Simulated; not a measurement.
# K5O6H2, a composed functional: a self-consistent calculation at fixed positions

Program: an electronic-structure code (development build), plane waves with its own PAW datasets. The cell is a known structure type with other elements put in, at an estimated volume. It was generated, and needn't be a real material.

## Input

Lengths are in Å, energies in eV and positions fractional. Keys for the starting density, mixing and convergence are left out.

```yaml
crystal:
  lattice:
    - [3.668377, 0.0, 0.0]
    - [-1.834189, 3.176909, 0.0]
    - [0.0, 0.0, 18.099908]
  atoms:
    - { symbol: K, position: [0.6667, 0.3333, 0.1667] }
    - { symbol: K, position: [0.3333, 0.6667, 0.8333] }
    - { symbol: O, position: [0.6667, 0.3333, 0.9167] }
    - { symbol: O, position: [0.3333, 0.6667, 0.0833] }
    - { symbol: O, position: [0.6667, 0.3333, 0.407] }
    - { symbol: O, position: [0.3333, 0.6667, 0.593] }
    - { symbol: K, position: [0.0, 0.0, 0.0] }
    - { symbol: O, position: [0.0, 0.0, 0.7502] }
    - { symbol: O, position: [0.0, 0.0, 0.2498] }
    - { symbol: H, position: [0.6667, 0.3333, 0.4732] }
    - { symbol: H, position: [0.3333, 0.6667, 0.5268] }
    - { symbol: K, position: [0.3333, 0.6667, 0.3332] }
    - { symbol: K, position: [0.6667, 0.3333, 0.6668] }
kpoints:
  mp_grid: { grid: [6, 6, 1], shift: [0.0, 0.0, 0.0] }
magnetization:
  spin_polarized: false
scf:
  occupations: { method: fermi_dirac }
  lower_state_search: "off"
hamiltonian:
  pseudopotentials: { kind: paw }
  xc: { exchange: { rpw86: 0.84, pbe: 0.16 }, correlation: lyp }
basis:
  ecutwfc: 420
```

## Result

- Free energy: -11233.0966 eV per cell, -864.0844 eV per atom (its zero depends on the PAW datasets)
- Energy extrapolated to zero smearing: -11232.6306 eV per cell
- Valence electrons: 83
- k-points at the start of the run: 13
- Spin: not polarised

Electrons near each atom are the smooth valence density's integral over a sphere (radii in Å: K 1.40, O 0.95, H 0.66). The spheres may overlap, only waves up to 11 Å⁻¹ are summed, and the values aren't ionic charges.

| Atom | Electrons |
|---|---|
| K 1 | 7.95 |
| K 2 | 7.95 |
| O 3 | 5.39 |
| O 4 | 5.39 |
| O 5 | 5.49 |
| O 6 | 5.49 |
| K 7 | 7.95 |
| O 8 | 5.38 |
| O 9 | 5.38 |
| H 10 | 0.64 |
| H 11 | 0.64 |
| K 12 | 7.97 |
| K 13 | 7.97 |

Long-wave Fourier components of the smooth valence density, as its integral over the cell times exp(-iG·r), in electrons:

| h k l | d, Å | Re | Im |
|---|---|---|---|
| 0 0 1 | 18.100 | 7.28 | 0.00 |
| 0 0 2 | 9.050 | -7.87 | 0.00 |
| 0 0 3 | 6.033 | 8.19 | 0.00 |
| 0 0 4 | 4.525 | -7.75 | 0.00 |
| 0 0 5 | 3.620 | 6.35 | 0.00 |
| 0 1 0 | 3.177 | -5.81 | 0.00 |
| 1 0 0 | 3.177 | -5.81 | 0.00 |
| 1 -1 0 | 3.177 | -5.84 | 0.00 |
| 0 1 1 | 3.129 | 5.08 | 0.00 |
| 0 1 -1 | 3.129 | 6.11 | 0.00 |
| 1 0 1 | 3.129 | 6.11 | 0.00 |
| 1 0 -1 | 3.129 | 5.08 | 0.00 |
| 1 -1 1 | 3.129 | 5.08 | 0.00 |
| 1 -1 -1 | 3.129 | 6.11 | 0.00 |

This state isn't known to be the ground state.
